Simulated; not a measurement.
# Ca, PBE: a self-consistent calculation at fixed positions

Program: an electronic-structure code (development build), plane waves with its own PAW datasets. The cell is a known structure type with other elements put in, at an estimated volume. It was generated, and needn't be a real material.

## Input

Lengths are in Å, energies in eV and positions fractional. Keys for the starting density, mixing and convergence are left out.

```yaml
crystal:
  lattice:
    - [0.0, 2.406128, 2.406128]
    - [2.406128, 0.0, 2.406128]
    - [2.406128, 2.406128, 0.0]
  atoms:
    - { symbol: Ca, position: [0.0, 0.0, 0.0] }
kpoints:
  mp_grid: { grid: [6, 6, 6], shift: [0.0, 0.0, 0.0] }
magnetization:
  spin_polarized: false
scf:
  occupations: { method: fermi_dirac }
  lower_state_search: "off"
hamiltonian:
  pseudopotentials: { kind: paw }
  xc: pbe
basis:
  ecutwfc: 420
```

## Result

- Free energy: -1816.4049 eV per cell, -1816.4049 eV per atom (its zero depends on the PAW datasets)
- Energy extrapolated to zero smearing: -1816.3839 eV per cell
- Valence electrons: 10
- k-points at the start of the run: 16
- Spin: not polarised

Electrons near each atom are the smooth valence density's integral over a sphere (radii in Å: Ca 1.40). The spheres may overlap, only waves up to 11 Å⁻¹ are summed, and the values aren't ionic charges.

| Atom | Electrons |
|---|---|
| Ca 1 | 8.58 |

Long-wave Fourier components of the smooth valence density, as its integral over the cell times exp(-iG·r), in electrons:

| h k l | d, Å | Re | Im |
|---|---|---|---|
| 0 0 1 | 2.778 | 5.18 | 0.00 |
| 0 1 0 | 2.778 | 5.18 | 0.00 |
| 1 0 0 | 2.778 | 5.18 | 0.00 |
| 1 1 1 | 2.778 | 5.18 | 0.00 |
| 0 1 1 | 2.406 | 4.63 | 0.00 |
| 1 0 1 | 2.406 | 4.63 | 0.00 |
| 1 1 0 | 2.406 | 4.63 | 0.00 |
| 0 1 -1 | 1.701 | 2.71 | 0.00 |
| 1 0 -1 | 1.701 | 2.71 | 0.00 |
| 1 1 2 | 1.701 | 2.71 | 0.00 |
| 1 -1 0 | 1.701 | 2.71 | 0.00 |
| 1 2 1 | 1.701 | 2.71 | 0.00 |
| 2 1 1 | 1.701 | 2.71 | 0.00 |
| 0 1 2 | 1.451 | 1.83 | 0.00 |

This state isn't known to be the ground state.
